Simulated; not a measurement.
# P4Mg2Si2Fe, PBE: a self-consistent calculation at fixed positions

Program: an electronic-structure code (development build), plane waves with its own PAW datasets. The cell is a crystal's, with a point defect. It was generated, and needn't be a real material.

## Input

Lengths are in Å, energies in eV and positions fractional. Keys for the starting density, mixing and convergence are left out.

```yaml
crystal:
  lattice:
    - [-0.088542, 5.9, -0.156053]
    - [6.078185, -0.088542, -0.148841]
    - [3.12614, 3.043411, -5.195243]
  atoms:
    - { symbol: P, position: [0.383142, 0.41685, 0.720265] }
    - { symbol: P, position: [0.607715, 0.136138, 0.248977] }
    - { symbol: P, position: [0.856787, 0.851384, 0.751988] }
    - { symbol: P, position: [0.113929, 0.645027, 0.248358] }
    - { symbol: Mg, position: [0.47509, 0.51279, 0.039607] }
    - { symbol: Mg, position: [0.25089, 0.75855, 0.493684] }
    - { symbol: Si, position: [0.022557, 0.029581, 0.971858] }
    - { symbol: Si, position: [0.739194, 0.25844, 0.477517] }
    - { symbol: Fe, position: [0.99861, 0.412822, 0.04962] }
kpoints:
  mp_grid: { grid: [4, 4, 4], shift: [0.5, 0.0, 0.0] }
magnetization:
  spin_polarized: false
scf:
  occupations: { method: fermi_dirac, width: 0.0829 }
  lower_state_search: "off"
hamiltonian:
  pseudopotentials: { kind: paw }
  xc: pbe
total_charge: -1
basis:
  ecutwfc: 420
```

## Result

- Free energy: -12614.3216 eV per cell, -1401.5913 eV per atom (its zero depends on the PAW datasets)
- Energy extrapolated to zero smearing: -12614.2432 eV per cell
- Valence electrons: 65
- k-points at the start of the run: 32
- Spin: not polarised

Electrons near each atom are the smooth valence density's integral over a sphere (radii in Å: P 1.39, Mg 1.40, Si 1.40, Fe 1.40). The spheres may overlap, only waves up to 11 Å⁻¹ are summed, and the values aren't ionic charges.

| Atom | Electrons |
|---|---|
| P 1 | 4.70 |
| P 2 | 4.86 |
| P 3 | 4.51 |
| P 4 | 4.65 |
| Mg 5 | 9.43 |
| Mg 6 | 9.42 |
| Si 7 | 3.18 |
| Si 8 | 3.44 |
| Fe 9 | 16.13 |

Long-wave Fourier components of the smooth valence density, as its integral over the cell times exp(-iG·r), in electrons:

| h k l | d, Å | Re | Im |
|---|---|---|---|
| 0 1 1 | 5.321 | -20.3 | -7.31 |
| 1 0 1 | 5.210 | 7.74 | 2.91 |
| 0 1 0 | 5.083 | -18.6 | 0.14 |
| 0 0 1 | 5.032 | 12.5 | -6.74 |
| 1 0 0 | 4.967 | 7.32 | -7.26 |
| 1 -1 0 | 4.296 | -11.8 | 7.68 |
| 1 1 1 | 4.162 | -13.0 | -5.46 |
| 1 1 2 | 3.331 | 5.37 | -10.5 |
| 1 -1 1 | 3.273 | 7.73 | 18.6 |
| 1 -1 -1 | 3.262 | 5.41 | -2.47 |
| 1 1 0 | 3.096 | 6.67 | 1.01 |
| 0 2 1 | 3.035 | 16.7 | 5.51 |
| 0 1 2 | 3.003 | -16.4 | 11.1 |
| 1 0 2 | 2.987 | 3.33 | -9.96 |

This state isn't known to be the ground state.
